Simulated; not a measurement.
# Sm4Pd12, PBE: a self-consistent calculation at fixed positions

Program: an electronic-structure code (development build), plane waves with its own PAW datasets. The cell is a known structure type with other elements put in, then strained and with its atoms displaced. It was generated, and needn't be a real material.

## Input

Lengths are in Å, energies in eV and positions fractional. Keys for the starting density, mixing and convergence are left out.

```yaml
crystal:
  lattice:
    - [3.01873, 5.193598, 0.006218]
    - [-3.013803, 5.190753, 0.000446]
    - [0.009645, 0.006429, 10.096485]
  atoms:
    - { symbol: Sm, position: [0.337981, 0.34227, 0.239275] }
    - { symbol: Sm, position: [0.646307, 0.663778, 0.744496] }
    - { symbol: Sm, position: [0.987117, 0.992428, 0.99476] }
    - { symbol: Sm, position: [0.996395, 0.969839, 0.504308] }
    - { symbol: Pd, position: [0.510225, 0.489912, 0.021939] }
    - { symbol: Pd, position: [0.51924, 0.992848, 0.495383] }
    - { symbol: Pd, position: [0.014241, 0.477135, 0.004453] }
    - { symbol: Pd, position: [0.489426, 0.488001, 0.495599] }
    - { symbol: Pd, position: [0.501659, 0.987719, 0.988788] }
    - { symbol: Pd, position: [0.005781, 0.484694, 0.503866] }
    - { symbol: Pd, position: [0.828652, 0.829808, 0.261999] }
    - { symbol: Pd, position: [0.189186, 0.679708, 0.753939] }
    - { symbol: Pd, position: [0.312736, 0.840814, 0.246763] }
    - { symbol: Pd, position: [0.159505, 0.177434, 0.743789] }
    - { symbol: Pd, position: [0.812495, 0.336008, 0.248143] }
    - { symbol: Pd, position: [0.678462, 0.154915, 0.745572] }
kpoints:
  mp_grid: { grid: [4, 4, 2], shift: [0.0, 0.5, 0.0] }
magnetization:
  spin_polarized: false
scf:
  occupations: { method: fermi_dirac }
  lower_state_search: "off"
hamiltonian:
  pseudopotentials: { kind: paw }
  xc: pbe
basis:
  ecutwfc: 420
```

## Result

- Free energy: -116644.4110 eV per cell, -7290.2757 eV per atom (its zero depends on the PAW datasets)
- Energy extrapolated to zero smearing: -116642.7126 eV per cell
- Valence electrons: 280
- k-points at the start of the run: 16
- Spin: not polarised

Electrons near each atom are the smooth valence density's integral over a sphere (radii in Å: Sm 1.40, Pd 1.40). The spheres may overlap, only waves up to 11 Å⁻¹ are summed, and the values aren't ionic charges.

| Atom | Electrons |
|---|---|
| Sm 1 | 13.77 |
| Sm 2 | 13.74 |
| Sm 3 | 13.72 |
| Sm 4 | 13.75 |
| Pd 5 | 17.22 |
| Pd 6 | 17.18 |
| Pd 7 | 17.15 |
| Pd 8 | 17.17 |
| Pd 9 | 17.15 |
| Pd 10 | 17.16 |
| Pd 11 | 17.17 |
| Pd 12 | 17.20 |
| Pd 13 | 17.16 |
| Pd 14 | 17.16 |
| Pd 15 | 17.17 |
| Pd 16 | 17.18 |

Long-wave Fourier components of the smooth valence density, as its integral over the cell times exp(-iG·r), in electrons:

| h k l | d, Å | Re | Im |
|---|---|---|---|
| 0 0 1 | 10.097 | -1.19 | -1.26 |
| 1 0 0 | 5.218 | -5.23 | 0.83 |
| 0 1 0 | 5.214 | -2.38 | -0.11 |
| 1 1 0 | 5.192 | 3.70 | 3.89 |
| 0 0 2 | 5.048 | -0.45 | -4.25 |
| 1 0 1 | 4.640 | 5.79 | -0.58 |
| 0 1 -1 | 4.635 | -5.56 | -7.71 |
| 1 0 -1 | 4.631 | -7.37 | -3.74 |
| 0 1 1 | 4.631 | 3.59 | 2.82 |
| 1 1 1 | 4.620 | 0.23 | -6.04 |
| 1 1 -1 | 4.615 | 2.22 | -3.84 |
| 1 0 2 | 3.632 | -8.79 | 2.70 |
| 0 1 -2 | 3.629 | -4.70 | -9.48 |
| 0 1 2 | 3.625 | -14.1 | 6.15 |

This state isn't known to be the ground state.
